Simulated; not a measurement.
# Au2, PBE: a self-consistent calculation at fixed positions

Program: an electronic-structure code (development build), plane waves with its own PAW datasets. The cell is strained, with displaced atoms. It was generated, and needn't be a real material.

## Input

Lengths are in Å, energies in eV and positions fractional. Keys for the starting density, mixing and convergence are left out.

```yaml
crystal:
  lattice:
    - [-2.012197, 0.058762, 2.115271]
    - [2.044327, 0.020216, 2.1474]
    - [-0.038546, 4.139956, 0.078978]
  atoms:
    - { symbol: Au, position: [0.976706, 0.994646, 0.0094] }
    - { symbol: Au, position: [0.485452, 0.496828, 0.487241] }
kpoints:
  mp_grid: { grid: [6, 6, 4], shift: [0.5, 0.0, 0.5] }
magnetization:
  spin_polarized: false
scf:
  occupations: { method: fermi_dirac }
  lower_state_search: "off"
hamiltonian:
  pseudopotentials: { kind: paw }
  xc: pbe
basis:
  ecutwfc: 420
```

## Result

- Free energy: -26298.6145 eV per cell, -13149.3073 eV per atom (its zero depends on the PAW datasets)
- Energy extrapolated to zero smearing: -26298.6049 eV per cell
- Valence electrons: 38
- k-points at the start of the run: 72
- Spin: not polarised

Electrons near each atom are the smooth valence density's integral over a sphere (radii in Å: Au 1.40). The spheres may overlap, only waves up to 11 Å⁻¹ are summed, and the values aren't ionic charges.

| Atom | Electrons |
|---|---|
| Au 1 | 17.81 |
| Au 2 | 17.81 |

Long-wave Fourier components of the smooth valence density, as its integral over the cell times exp(-iG·r), in electrons:

| h k l | d, Å | Re | Im |
|---|---|---|---|
| 0 0 1 | 4.137 | 0.02 | -2.03 |
| 0 1 0 | 2.961 | 0.00 | 0.16 |
| 1 0 0 | 2.914 | -0.07 | 0.62 |
| 1 0 1 | 2.428 | 18.5 | 2.41 |
| 0 1 1 | 2.422 | 18.6 | 0.69 |
| 0 1 -1 | 2.394 | 18.3 | 0.30 |
| 1 0 -1 | 2.339 | 17.7 | 1.92 |
| 1 1 0 | 2.130 | 15.5 | 2.27 |
| 0 0 2 | 2.069 | 14.8 | 0.31 |
| 1 -1 0 | 2.028 | 14.4 | 1.33 |
| 1 1 1 | 1.924 | 0.07 | -0.47 |
| 1 1 -1 | 1.865 | -0.18 | 1.29 |
| 1 -1 1 | 1.835 | 0.06 | -0.59 |
| 1 -1 -1 | 1.807 | -0.09 | 1.06 |

This state isn't known to be the ground state.
